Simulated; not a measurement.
# Co10Sm2, PBE +U: a self-consistent calculation at fixed positions

Program: an electronic-structure code (development build), plane waves with its own PAW datasets. The cell is a known structure type with other elements put in, at an estimated volume. It was generated, and needn't be a real material.

## Input

Lengths are in Å, energies in eV and positions fractional. Keys for the starting density, mixing and convergence are left out.

```yaml
crystal:
  lattice:
    - [2.5224541, 4.36902275, 0.0]
    - [-2.5224541, 4.36902275, 4.05728595]
    - [5.04490819, 0.0, 4.05728595]
  atoms:
    - { symbol: Co, position: [0.0, 0.0, 0.5], spin: 3.0 }
    - { symbol: Co, position: [0.5, 0.5, 0.0], spin: -3.0 }
    - { symbol: Co, position: [0.25, 0.25, 0.25], spin: 3.0 }
    - { symbol: Co, position: [0.75, 0.75, 0.75], spin: -3.0 }
    - { symbol: Co, position: [0.0, 0.5, 0.0], spin: 3.0 }
    - { symbol: Co, position: [0.5, 0.0, 0.5], spin: -3.0 }
    - { symbol: Co, position: [0.0, 0.6667, 0.3333], spin: 3.0 }
    - { symbol: Co, position: [0.5, 0.1667, 0.8333], spin: -3.0 }
    - { symbol: Co, position: [0.49995, 0.83335, 0.16665], spin: 3.0 }
    - { symbol: Co, position: [0.99995, 0.33335, 0.66665], spin: -3.0 }
    - { symbol: Sm, position: [0.0, 0.0, 0.0], spin: 5.0 }
    - { symbol: Sm, position: [0.5, 0.5, 0.5], spin: -5.0 }
kpoints:
  mp_grid: { grid: [4, 3, 3], shift: [0.5, 0.5, 0.5] }
magnetization:
  spin_polarized: true
scf:
  occupations: { method: fermi_dirac }
hamiltonian:
  pseudopotentials: { kind: paw }
  xc: pbe
  hubbard:
    projectors: atomic
    sites:
      - { species: Co, l: d, u_eff: 6.39 }
      - { species: Sm, l: f, u_eff: 7.27 }
basis:
  ecutwfc: 420
```

## Result

- Free energy: -67722.6195 eV per cell, -5643.5516 eV per atom (its zero depends on the PAW datasets)
- Energy extrapolated to zero smearing: -67722.5392 eV per cell
- Valence electrons: 202
- k-points at the start of the run: 18
- Spin: collinear

Electrons near each atom are the smooth valence density's integral over a sphere (radii in Å: Co 1.39, Sm 1.40). The spheres may overlap, only waves up to 11 Å⁻¹ are summed, and the values aren't ionic charges. The spin moments are the program's own, from other spheres that don't overlap.

| Atom | Electrons | Spin moment, μB |
|---|---|---|
| Co 1 | 16.79 | 1.88 |
| Co 2 | 16.79 | -1.89 |
| Co 3 | 16.79 | 1.89 |
| Co 4 | 16.79 | -1.89 |
| Co 5 | 16.78 | 1.88 |
| Co 6 | 16.78 | -1.88 |
| Co 7 | 16.74 | 1.89 |
| Co 8 | 16.74 | -1.88 |
| Co 9 | 16.74 | 1.91 |
| Co 10 | 16.74 | -1.91 |
| Sm 11 | 14.02 | 5.87 |
| Sm 12 | 14.02 | -5.87 |

Long-wave Fourier components of the smooth valence density, as its integral over the cell times exp(-iG·r), in electrons:

| h k l | d, Å | Re | Im |
|---|---|---|---|
| 1 1 0 | 4.369 | -35.0 | -0.01 |
| 1 0 1 | 4.369 | -35.0 | 0.00 |
| 0 1 -1 | 4.369 | -35.1 | -0.02 |
| 0 1 1 | 4.057 | -6.11 | -0.01 |
| 1 0 -1 | 2.973 | 17.6 | 0.01 |
| 1 2 1 | 2.973 | 17.6 | -0.02 |
| 1 -1 0 | 2.973 | 17.6 | -0.01 |
| 0 2 0 | 2.973 | 17.6 | -0.01 |
| 1 1 2 | 2.973 | 17.6 | 0.01 |
| 0 0 2 | 2.973 | 17.6 | 0.02 |
| 2 1 1 | 2.522 | 37.6 | 0.00 |
| 1 2 -1 | 2.522 | 37.6 | 0.01 |
| 1 -1 2 | 2.522 | 37.5 | 0.00 |
| 2 0 1 | 2.322 | -0.03 | 0.01 |

A later search on this cell and these settings reached a state 9.8 meV per atom lower, so the state above isn't the ground state. An open f shell has many self-consistent states, and a run often ends in a higher one.
